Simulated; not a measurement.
# S4N4C4Ca2, a composed functional: a self-consistent calculation at fixed positions

Program: an electronic-structure code (development build), plane waves with its own PAW datasets. The cell is a known structure type with other elements put in, at an estimated volume, with no exact symmetry. It was generated, and needn't be a real material.

## Input

Lengths are in Å, energies in eV and positions fractional. Keys for the starting density, mixing and convergence are left out.

```yaml
crystal:
  lattice:
    - [4.85612576, 3.28259625, 0.0071883]
    - [4.78495549, -3.1760511, 0.00216478]
    - [0.10527668, -0.00490704, -7.8231111]
  atoms:
    - { symbol: S, position: [0.74126, 0.853727, 0.325375] }
    - { symbol: S, position: [0.149634, 0.26155, 0.177622] }
    - { symbol: S, position: [0.262623, 0.146491, 0.666762] }
    - { symbol: S, position: [0.852219, 0.742367, 0.823265] }
    - { symbol: "N", position: [0.766534, 0.351452, 0.551807] }
    - { symbol: "N", position: [0.664351, 0.2336, 0.948067] }
    - { symbol: "N", position: [0.232705, 0.659317, 0.447772] }
    - { symbol: "N", position: [0.342818, 0.765422, 0.051646] }
    - { symbol: C, position: [0.9688, 0.258879, 0.608096] }
    - { symbol: C, position: [0.745072, 0.022801, 0.894803] }
    - { symbol: C, position: [0.020233, 0.75367, 0.39592] }
    - { symbol: C, position: [0.250233, 0.981768, 0.103536] }
    - { symbol: Ca, position: [0.592459, 0.414665, 0.254487] }
    - { symbol: Ca, position: [0.411313, 0.599472, 0.749223] }
kpoints:
  mp_grid: { grid: [4, 4, 3], shift: [0.0, 0.5, 0.5] }
magnetization:
  spin_polarized: false
scf:
  occupations: { method: gaussian, width: 0.0686 }
  lower_state_search: "off"
hamiltonian:
  pseudopotentials: { kind: paw }
  xc: { exchange: { slater: 0.56, rpw86: 0.44 }, correlation: vwn5 }
basis:
  ecutwfc: 420
```

## Result

- Free energy: -9751.2288 eV per cell, -696.5163 eV per atom (its zero depends on the PAW datasets)
- Energy extrapolated to zero smearing: -9751.2288 eV per cell
- Valence electrons: 80
- k-points at the start of the run: 24
- Spin: not polarised

Electrons near each atom are the smooth valence density's integral over a sphere (radii in Å: S 1.32, N 1.02, C 1.06, Ca 1.40). The spheres may overlap, only waves up to 11 Å⁻¹ are summed, and the values aren't ionic charges.

| Atom | Electrons |
|---|---|
| S 1 | 5.70 |
| S 2 | 5.72 |
| S 3 | 5.62 |
| S 4 | 5.74 |
| N 5 | 5.32 |
| N 6 | 5.29 |
| N 7 | 5.22 |
| N 8 | 5.23 |
| C 9 | 4.75 |
| C 10 | 4.82 |
| C 11 | 4.68 |
| C 12 | 4.71 |
| Ca 13 | 8.36 |
| Ca 14 | 8.36 |

Long-wave Fourier components of the smooth valence density, as the integral over the cell of the density times exp(-iG·r), in electrons:

| h k l | d, Å | Re | Im |
|---|---|---|---|
| 0 0 1 | 7.823 | -0.59 | -0.03 |
| 1 0 0 | 5.420 | -5.89 | 0.44 |
| 0 1 0 | 5.311 | -5.91 | 0.68 |
| 1 1 0 | 4.819 | 15.5 | -0.97 |
| 1 0 1 | 4.468 | -7.29 | -0.10 |
| 1 0 -1 | 4.444 | -6.97 | 0.15 |
| 0 1 1 | 4.411 | 7.14 | 0.18 |
| 0 1 -1 | 4.377 | 8.08 | -0.21 |
| 1 1 1 | 4.126 | 0.37 | 0.20 |
| 1 1 -1 | 4.080 | -0.16 | 0.08 |
| 0 0 2 | 3.912 | -6.16 | 0.18 |
| 1 -1 0 | 3.229 | -0.28 | -0.03 |
| 1 0 2 | 3.181 | -5.28 | -0.39 |
| 1 0 -2 | 3.163 | 18.2 | -0.14 |

This state isn't known to be the ground state.
